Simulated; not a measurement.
# FeO2H2, B3LYP: a self-consistent calculation at fixed positions

Program: an electronic-structure code (development build), plane waves with its own PAW datasets. The system is an isolated atom, molecule or cluster in a periodic box.

## Input

Lengths are in Å, energies in eV and positions fractional. Keys for the starting density, mixing and convergence are left out.

```yaml
crystal:
  lattice:
    - [12.983826, 0.0, 0.0]
    - [0.0, 14.006237, 0.0]
    - [0.0, 0.0, 15.355375]
  atoms:
    - { symbol: Fe, position: [0.538152704, 0.571866073, 0.488509964], spin: 4 }
    - { symbol: O, position: [0.479129818, 0.481591272, 0.390517665] }
    - { symbol: H, position: [0.461847296, 0.428133927, 0.424160987] }
    - { symbol: O, position: [0.516703327, 0.511325896, 0.606222462] }
    - { symbol: H, position: [0.483707489, 0.444729659, 0.609482335] }
kpoints:
  mp_grid: { grid: [1, 1, 1], shift: [0, 0, 0] }
magnetization:
  spin_polarized: true
scf:
  occupations: { method: fermi_dirac }
hamiltonian:
  pseudopotentials: { kind: paw }
  xc: b3lyp
basis:
  ecutwfc: 420
```

## Result

- Free energy: -5654.2479 eV per cell, -1130.8496 eV per atom (its zero depends on the PAW datasets)
- Energy extrapolated to zero smearing: -5654.2479 eV per cell
- Valence electrons: 30
- k-points at the start of the run: 1
- Spin: collinear
- Total spin moment of the cell: about 4.0 μB

Electrons near each atom are the smooth valence density's integral over a sphere (radii in Å: Fe 1.40, O 0.95, H 0.66). The spheres may overlap, only waves up to 11 Å⁻¹ are summed, and the values aren't ionic charges. The spin moments are the program's own, from other spheres that don't overlap.

| Atom | Electrons | Spin moment, μB |
|---|---|---|
| Fe 1 | 14.87 | 3.27 |
| O 2 | 5.77 | 0.04 |
| H 3 | 1.14 | 0.00 |
| O 4 | 5.71 | 0.07 |
| H 5 | 0.90 | 0.00 |

Long-wave Fourier components of the smooth valence density, as its integral over the cell times exp(-iG·r), in electrons:

| h k l | d, Å | Re | Im |
|---|---|---|---|
| 0 0 1 | 15.355 | -26.4 | -1.07 |
| 0 1 0 | 14.006 | -27.9 | 5.62 |
| 1 0 0 | 12.984 | -28.8 | 3.09 |
| 0 1 1 | 10.348 | 24.0 | -4.76 |
| 0 1 -1 | 10.348 | 24.7 | -6.61 |
| 1 0 1 | 9.915 | 24.6 | -2.13 |
| 1 0 -1 | 9.915 | 26.1 | -4.12 |
| 1 1 0 | 9.522 | 25.1 | -8.10 |
| 1 -1 0 | 9.522 | 28.5 | 2.62 |
| 1 1 1 | 8.092 | -20.8 | 7.50 |
| 1 1 -1 | 8.092 | -22.8 | 8.92 |
| 1 -1 1 | 8.092 | -24.6 | -3.67 |
| 1 -1 -1 | 8.092 | -25.4 | -1.64 |
| 0 0 2 | 7.678 | 17.4 | 2.02 |

This state isn't known to be the ground state.
